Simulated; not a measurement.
# O4Na4Cu4, a composed functional +U: a self-consistent calculation at fixed positions

Program: an electronic-structure code (development build), plane waves with its own PAW datasets. The cell is strained, with displaced atoms. It was generated, and needn't be a real material.

## Input

Lengths are in Å, energies in eV and positions fractional. Keys for the starting density, mixing and convergence are left out.

```yaml
crystal:
  lattice:
    - [-0.000714, 0.018388, 4.647503]
    - [4.443681, -4.475978, 2.305611]
    - [4.456305, 4.487888, -2.306968]
  atoms:
    - { symbol: O, position: [0.745796, 0.186221, 0.179574] }
    - { symbol: O, position: [0.066137, 0.177087, 0.826912] }
    - { symbol: O, position: [0.748351, 0.82111, 0.815025] }
    - { symbol: O, position: [0.433068, 0.824943, 0.179207] }
    - { symbol: Na, position: [0.277273, 0.187928, 0.195925] }
    - { symbol: Na, position: [0.60174, 0.173641, 0.841287] }
    - { symbol: Na, position: [0.234932, 0.79603, 0.809896] }
    - { symbol: Na, position: [0.929682, 0.8172, 0.187964] }
    - { symbol: Cu, position: [0.882644, 0.187153, 0.495841] }
    - { symbol: Cu, position: [0.919096, 0.475192, 0.802471] }
    - { symbol: Cu, position: [0.60552, 0.794369, 0.505587] }
    - { symbol: Cu, position: [0.581894, 0.507893, 0.189659] }
kpoints:
  mp_grid: { grid: [4, 3, 3], shift: [0.0, 0.5, 0.0] }
magnetization:
  spin_polarized: false
scf:
  occupations: { method: fermi_dirac, width: 0.0243 }
  lower_state_search: "off"
hamiltonian:
  pseudopotentials: { kind: paw }
  xc:
    exchange: { pbe: { weight: 1.0, kappa: 0.842, mu: 0.1104 } }
    correlation: pbe
  hubbard:
    projectors: all-electron-ortho-atomic
    sites: [{ species: Cu, l: d, u_eff: 2.24 }]
basis:
  ecutwfc: 420
```

## Result

- Free energy: -34430.3747 eV per cell, -2869.1979 eV per atom (its zero depends on the PAW datasets)
- Energy extrapolated to zero smearing: -34430.3747 eV per cell
- Valence electrons: 136
- k-points at the start of the run: 19
- Spin: not polarised

Electrons near each atom are the smooth valence density's integral over a sphere (radii in Å: O 0.95, Na 1.40, Cu 1.40). The spheres may overlap, only waves up to 11 Å⁻¹ are summed, and the values aren't ionic charges.

| Atom | Electrons |
|---|---|
| O 1 | 5.56 |
| O 2 | 5.55 |
| O 3 | 5.53 |
| O 4 | 5.54 |
| Na 5 | 8.51 |
| Na 6 | 8.59 |
| Na 7 | 8.47 |
| Na 8 | 8.47 |
| Cu 9 | 18.44 |
| Cu 10 | 18.55 |
| Cu 11 | 18.51 |
| Cu 12 | 18.50 |

Eigenvalues of the Hubbard occupation matrices (for one spin):

- Cu 9 3d: 0.89 1.00 1.00 1.00 1.00
- Cu 10 3d: 0.88 0.99 1.00 1.00 1.00
- Cu 11 3d: 0.88 0.99 1.00 1.00 1.00
- Cu 12 3d: 0.88 0.99 1.00 1.00 1.00

Long-wave Fourier components of the smooth valence density, as the integral over the cell of the density times exp(-iG·r), in electrons:

| h k l | d, Å | Re | Im |
|---|---|---|---|
| 0 0 1 | 6.330 | 0.15 | -0.35 |
| 0 1 0 | 6.314 | -0.95 | -0.85 |
| 0 1 -1 | 4.491 | -14.1 | -1.60 |
| 0 1 1 | 4.450 | -12.9 | -2.84 |
| 1 0 0 | 4.141 | -0.74 | 36.2 |
| 1 0 -1 | 4.120 | 0.44 | -39.8 |
| 1 1 0 | 4.119 | 3.57 | -29.7 |
| 1 1 -1 | 4.114 | -1.56 | 32.2 |
| 0 0 2 | 3.165 | -22.4 | 0.42 |
| 0 2 0 | 3.157 | -24.7 | -0.79 |
| 1 0 1 | 3.048 | -1.52 | 8.99 |
| 1 -1 0 | 3.045 | -1.78 | 11.7 |
| 1 1 1 | 3.033 | 2.05 | -5.16 |
| 1 -1 -1 | 3.030 | 2.37 | -0.61 |

This state isn't known to be the ground state.
